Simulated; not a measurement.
# FeBr2, r2SCAN: a self-consistent calculation at fixed positions

Program: an electronic-structure code (development build), plane waves with its own PAW datasets. The cell is a known structure type with other elements put in, then strained and with its atoms displaced. It was generated, and needn't be a real material.

## Input

Lengths are in Å, energies in eV and positions fractional. Keys for the starting density, mixing and convergence are left out.

```yaml
crystal:
  lattice:
    - [1.056995, -3.49298, 0.000719]
    - [-0.028666, 1.896016, -3.015054]
    - [6.478356, 0.026835, 0.074854]
  atoms:
    - { symbol: Fe, position: [0.999114, 0.997416, 0.994203] }
    - { symbol: Br, position: [0.488865, 0.676485, 0.726411] }
    - { symbol: Br, position: [0.586353, 0.330002, 0.229975] }
kpoints:
  mp_grid: { grid: [6, 6, 3], shift: [0.5, 0.5, 0.5] }
magnetization:
  spin_polarized: false
scf:
  occupations: { method: fermi_dirac, width: 0.0284 }
  lower_state_search: "off"
hamiltonian:
  pseudopotentials: { kind: paw }
  xc: r2scan
basis:
  ecutwfc: 500
```

## Result

- Free energy: -10071.8787 eV per cell, -3357.2929 eV per atom (its zero depends on the PAW datasets)
- Energy extrapolated to zero smearing: -10071.8787 eV per cell
- Valence electrons: 30
- k-points at the start of the run: 54
- Spin: not polarised

Electrons near each atom are the smooth valence density's integral over a sphere (radii in Å: Fe 1.40, Br 1.40). The spheres may overlap, only waves up to 11 Å⁻¹ are summed, and the values aren't ionic charges.

| Atom | Electrons |
|---|---|
| Fe 1 | 15.41 |
| Br 2 | 6.11 |
| Br 3 | 6.18 |

Long-wave Fourier components of the smooth valence density, as the integral over the cell of the density times exp(-iG·r), in electrons:

| h k l | d, Å | Re | Im |
|---|---|---|---|
| 0 0 1 | 6.130 | 14.4 | 0.54 |
| 1 0 1 | 3.091 | 13.4 | 0.30 |
| 1 -1 0 | 3.086 | 12.6 | -0.34 |
| 0 0 2 | 3.065 | 5.82 | -0.80 |
| 0 1 0 | 3.021 | 8.74 | 0.24 |
| 1 -1 1 | 2.972 | 5.85 | 0.74 |
| 1 0 0 | 2.966 | 6.19 | 1.34 |
| 0 1 1 | 2.898 | 6.49 | 0.03 |
| 1 0 2 | 2.591 | 14.3 | 0.97 |
| 1 -1 -1 | 2.582 | 14.1 | -1.82 |
| 0 1 -1 | 2.554 | 13.7 | -0.73 |
| 1 -1 2 | 2.393 | 9.27 | 0.58 |
| 1 0 -1 | 2.385 | 8.88 | 0.11 |
| 0 1 2 | 2.346 | 11.1 | 1.22 |

This state isn't known to be the ground state. Spin polarisation was switched off, and a magnetic state may lie much lower.
